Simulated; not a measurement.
# Co6Ti2, PBE: a self-consistent calculation at fixed positions

Program: an electronic-structure code (development build), plane waves with its own PAW datasets. The cell is a slab in vacuum. It was generated, and needn't be a real material.

## Input

Lengths are in Å, energies in eV and positions fractional. Keys for the starting density, mixing and convergence are left out.

```yaml
crystal:
  lattice:
    - [5.160934, 0.0, 0.0]
    - [-0.109586, -3.558306, 0.0]
    - [0.0, 0.0, 13.254545]
  atoms:
    - { symbol: Co, position: [0.368333, 0.012549, 0.055281] }
    - { symbol: Co, position: [0.901772, 0.999846, 0.240338] }
    - { symbol: Co, position: [0.621948, 0.504433, 0.144946] }
    - { symbol: Co, position: [0.140051, 0.544249, 0.335822] }
    - { symbol: Co, position: [0.142754, 0.507331, 0.147028] }
    - { symbol: Co, position: [0.672759, 0.539608, 0.348887] }
    - { symbol: Ti, position: [0.878712, 0.968548, 0.038359] }
    - { symbol: Ti, position: [0.424475, 0.01004, 0.248429] }
kpoints:
  mp_grid: { grid: [4, 5, 1], shift: [0.5, 0.5, 0.0] }
magnetization:
  spin_polarized: false
scf:
  occupations: { method: fermi_dirac }
  lower_state_search: "off"
hamiltonian:
  pseudopotentials: { kind: paw }
  xc: pbe
basis:
  ecutwfc: 420
```

## Result

- Free energy: -35751.2112 eV per cell, -4468.9014 eV per atom (its zero depends on the PAW datasets)
- Energy extrapolated to zero smearing: -35750.9403 eV per cell
- Valence electrons: 126
- k-points at the start of the run: 10
- Spin: not polarised

Electrons near each atom are the smooth valence density's integral over a sphere (radii in Å: Co 1.39, Ti 1.40). The spheres may overlap, only waves up to 11 Å⁻¹ are summed, and the values aren't ionic charges.

| Atom | Electrons |
|---|---|
| Co 1 | 16.59 |
| Co 2 | 16.83 |
| Co 3 | 16.90 |
| Co 4 | 16.51 |
| Co 5 | 16.87 |
| Co 6 | 16.41 |
| Ti 7 | 10.79 |
| Ti 8 | 11.25 |

Long-wave Fourier components of the smooth valence density, as its integral over the cell times exp(-iG·r), in electrons:

| h k l | d, Å | Re | Im |
|---|---|---|---|
| 0 0 1 | 13.255 | 30.1 | -91.2 |
| 0 0 2 | 6.627 | -25.8 | -19.0 |
| 1 0 0 | 5.159 | 1.43 | 0.14 |
| 1 0 1 | 4.807 | -2.15 | -9.31 |
| 1 0 -1 | 4.807 | -5.92 | -2.67 |
| 0 0 3 | 4.418 | 12.9 | -11.2 |
| 1 0 2 | 4.071 | -13.7 | -0.24 |
| 1 0 -2 | 4.071 | -1.24 | -10.1 |
| 0 1 0 | 3.558 | -10.1 | 8.12 |
| 0 1 1 | 3.437 | 24.9 | 12.3 |
| 0 1 -1 | 3.437 | 12.5 | -17.6 |
| 1 0 3 | 3.356 | -4.30 | 9.78 |
| 1 0 -3 | 3.356 | 7.40 | -9.54 |
| 0 0 4 | 3.314 | -13.1 | -22.2 |

This state isn't known to be the ground state.
